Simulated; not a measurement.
# Al2Ge2Ba3, PBE with spin-orbit coupling: a self-consistent calculation at fixed positions

Program: an electronic-structure code (development build), plane waves with its own PAW datasets. The cell is a known structure type with other elements put in, at an estimated volume. It was generated, and needn't be a real material.

## Input

Lengths are in Å, energies in eV and positions fractional. Keys for the starting density, mixing and convergence are left out.

```yaml
crystal:
  lattice:
    - [0.0, 0.0, 5.022035]
    - [4.411325, 0.0, 0.0]
    - [2.205662, 9.906756, -2.511018]
  atoms:
    - { symbol: Al, position: [0.4378, 0.0622, 0.8756] }
    - { symbol: Al, position: [0.5622, 0.9378, 0.1244] }
    - { symbol: Ge, position: [0.3629, 0.6371, 0.7258] }
    - { symbol: Ge, position: [0.6371, 0.3629, 0.2742] }
    - { symbol: Ba, position: [0.0, 0.5, 0.0] }
    - { symbol: Ba, position: [0.1829, 0.8171, 0.3658] }
    - { symbol: Ba, position: [0.8171, 0.1829, 0.6342] }
kpoints:
  mp_grid: { grid: [4, 4, 2], shift: [0.5, 0.5, 0.0] }
magnetization:
  noncollinear: true
  spin_orbit: true
scf:
  occupations: { method: fermi_dirac }
hamiltonian:
  pseudopotentials: { kind: paw_fr }
  xc: pbe
basis:
  ecutwfc: 420
```

## Result

- Free energy: -27531.5399 eV per cell, -3933.0771 eV per atom (its zero depends on the PAW datasets)
- Energy extrapolated to zero smearing: -27531.4879 eV per cell
- Valence electrons: 64
- k-points at the start of the run: 16
- Spin: spinor wavefunctions, with every site's spin moment under 0.01 μB

Electrons near each atom are the smooth valence density's integral over a sphere (radii in Å: Al 1.40, Ge 1.40, Ba 1.40). The spheres may overlap, only waves up to 11 Å⁻¹ are summed, and the values aren't ionic charges.

| Atom | Electrons |
|---|---|
| Al 1 | 2.07 |
| Al 2 | 2.07 |
| Ge 3 | 12.88 |
| Ge 4 | 12.88 |
| Ba 5 | 7.37 |
| Ba 6 | 7.37 |
| Ba 7 | 7.37 |

Long-wave Fourier components of the smooth valence density, as its integral over the cell times exp(-iG·r), in electrons:

| h k l | d, Å | Re | Im |
|---|---|---|---|
| 0 0 1 | 9.907 | -3.21 | 0.00 |
| 0 0 2 | 4.953 | -18.2 | 0.00 |
| 1 0 0 | 4.868 | -7.21 | 0.00 |
| 1 0 -1 | 4.868 | -7.21 | 0.00 |
| 0 1 0 | 4.306 | -13.5 | 0.00 |
| 0 1 1 | 4.306 | -13.5 | 0.00 |
| 1 0 1 | 3.998 | 13.4 | 0.00 |
| 1 0 -2 | 3.998 | 13.4 | 0.00 |
| 0 1 2 | 3.668 | 5.74 | 0.00 |
| 0 1 -1 | 3.668 | 5.73 | 0.00 |
| 1 1 0 | 3.314 | 23.1 | 0.00 |
| 1 -1 -1 | 3.314 | 23.1 | 0.00 |
| 0 0 3 | 3.302 | 18.9 | 0.00 |
| 1 1 1 | 3.143 | -12.7 | 0.00 |

This state isn't known to be the ground state.
